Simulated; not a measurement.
# Ga4Ca4N4, r2SCAN: a self-consistent calculation at fixed positions

Program: an electronic-structure code (development build), plane waves with its own PAW datasets. The cell is a slab in vacuum. It was generated, and needn't be a real material.

## Input

Lengths are in Å, energies in eV and positions fractional. Keys for the starting density, mixing and convergence are left out.

```yaml
crystal:
  lattice:
    - [7.645816, 0.0, 0.0]
    - [-0.000396, 3.720095, 0.0]
    - [0.0, 0.0, 17.163566]
  atoms:
    - { symbol: Ga, position: [0.07946, 0.950785, 0.148759] }
    - { symbol: Ga, position: [0.074438, 0.013356, 0.359622] }
    - { symbol: Ga, position: [0.936373, 0.497849, 0.070612] }
    - { symbol: Ga, position: [0.940134, 0.502827, 0.275606] }
    - { symbol: Ca, position: [0.650168, 0.989141, 0.150302] }
    - { symbol: Ca, position: [0.69642, 0.973423, 0.367537] }
    - { symbol: Ca, position: [0.335119, 0.532343, 0.060506] }
    - { symbol: Ca, position: [0.364726, 0.544599, 0.256833] }
    - { symbol: "N", position: [0.360459, 0.968052, 0.149788] }
    - { symbol: "N", position: [0.328441, 0.962501, 0.377017] }
    - { symbol: "N", position: [0.648957, 0.485772, 0.055019] }
    - { symbol: "N", position: [0.675905, 0.428369, 0.261219] }
kpoints:
  mp_grid: { grid: [3, 5, 1], shift: [0.0, 0.5, 0.0] }
magnetization:
  spin_polarized: false
scf:
  occupations: { method: fermi_dirac }
  lower_state_search: "off"
hamiltonian:
  pseudopotentials: { kind: paw }
  xc: r2scan
basis:
  ecutwfc: 500
```

## Result

- Free energy: -23989.0409 eV per cell, -1999.0867 eV per atom (its zero depends on the PAW datasets)
- Energy extrapolated to zero smearing: -23988.9643 eV per cell
- Valence electrons: 112
- k-points at the start of the run: 8
- Spin: not polarised

Electrons near each atom are the smooth valence density's integral over a sphere (radii in Å: Ga 1.40, Ca 1.40, N 1.02). The spheres may overlap, only waves up to 11 Å⁻¹ are summed, and the values aren't ionic charges.

| Atom | Electrons |
|---|---|
| Ga 1 | 12.09 |
| Ga 2 | 12.18 |
| Ga 3 | 11.96 |
| Ga 4 | 12.13 |
| Ca 5 | 8.64 |
| Ca 6 | 8.43 |
| Ca 7 | 8.60 |
| Ca 8 | 8.50 |
| N 9 | 4.78 |
| N 10 | 4.52 |
| N 11 | 4.55 |
| N 12 | 4.70 |

Long-wave Fourier components of the smooth valence density, as its integral over the cell times exp(-iG·r), in electrons:

| h k l | d, Å | Re | Im |
|---|---|---|---|
| 0 0 1 | 17.164 | 20.5 | -81.0 |
| 0 0 2 | 8.582 | -18.6 | -12.7 |
| 1 0 0 | 7.646 | 14.9 | -0.62 |
| 1 0 1 | 6.984 | -0.49 | -11.3 |
| 1 0 -1 | 6.984 | 0.37 | 11.8 |
| 0 0 3 | 5.721 | 12.6 | -21.3 |
| 1 0 2 | 5.709 | -4.70 | 1.43 |
| 1 0 -2 | 5.709 | -2.27 | -2.69 |
| 1 0 3 | 4.581 | 3.35 | -0.85 |
| 1 0 -3 | 4.581 | 9.01 | 8.00 |
| 0 0 4 | 4.291 | -20.7 | -23.2 |
| 2 0 0 | 3.823 | 8.31 | -0.32 |
| 1 0 4 | 3.742 | -2.69 | -4.73 |
| 1 0 -4 | 3.742 | -12.2 | 14.7 |

This state isn't known to be the ground state.
